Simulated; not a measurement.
# Sn2Na2, a composed functional: a self-consistent calculation at fixed positions

Program: an electronic-structure code (development build), plane waves with its own PAW datasets. The cell is a known structure type with other elements put in, at an estimated volume. It was generated, and needn't be a real material.

## Input

Lengths are in Å, energies in eV and positions fractional. Keys for the starting density, mixing and convergence are left out.

```yaml
crystal:
  lattice:
    - [0.0, 3.617686, 3.617686]
    - [3.617686, 0.0, 3.617686]
    - [3.617686, 3.617686, 0.0]
  atoms:
    - { symbol: Sn, position: [0.5, 0.5, 0.5] }
    - { symbol: Sn, position: [0.75, 0.75, 0.75] }
    - { symbol: Na, position: [0.0, 0.0, 0.0] }
    - { symbol: Na, position: [0.25, 0.25, 0.25] }
kpoints:
  mp_grid: { grid: [3, 3, 3], shift: [0, 0, 0] }
magnetization:
  spin_polarized: false
scf:
  occupations: { method: fermi_dirac, width: 0.1416 }
hamiltonian:
  pseudopotentials: { kind: paw }
  xc:
    exchange: pbe
    correlation: pbe
    exx: { coeff: 0.201, omega: 0.233 }
basis:
  ecutwfc: 420
```

## Result

The hybrid ran on the mesh above. Its free energy and density were then corrected to a 4×4×4 mesh, by adding the change that a PBE run showed between the two meshes.

- Free energy: -15028.6707 eV per cell, -3757.1677 eV per atom (its zero depends on the PAW datasets)
- Valence electrons: 46
- k-points at the start of the run: 4
- Spin: not polarised

Electrons near each atom are the smooth valence density's integral over a sphere (radii in Å: Sn 1.40, Na 1.40). The spheres may overlap, only waves up to 11 Å⁻¹ are summed, and the values aren't ionic charges.

| Atom | Electrons |
|---|---|
| Sn 1 | 12.22 |
| Sn 2 | 12.22 |
| Na 3 | 8.36 |
| Na 4 | 8.36 |

Long-wave Fourier components of the smooth valence density, as the integral over the cell of the density times exp(-iG·r), in electrons:

| h k l | d, Å | Re | Im |
|---|---|---|---|
| 0 0 1 | 4.177 | -2.86 | 2.86 |
| 0 1 0 | 4.177 | -2.86 | 2.86 |
| 1 0 0 | 4.177 | -2.86 | 2.86 |
| 1 1 1 | 4.177 | -2.86 | -2.86 |
| 0 1 -1 | 2.558 | 26.3 | 0.00 |
| 1 0 -1 | 2.558 | 26.3 | 0.00 |
| 1 1 2 | 2.558 | 26.3 | 0.00 |
| 1 2 1 | 2.558 | 26.3 | 0.00 |
| 1 -1 0 | 2.558 | 26.3 | 0.00 |
| 2 1 1 | 2.558 | 26.3 | 0.00 |
| 0 1 2 | 2.182 | -0.14 | -0.14 |
| 0 2 1 | 2.182 | -0.14 | -0.14 |
| 1 0 2 | 2.182 | -0.14 | -0.14 |
| 1 1 -1 | 2.182 | -0.14 | 0.14 |

This state isn't known to be the ground state.
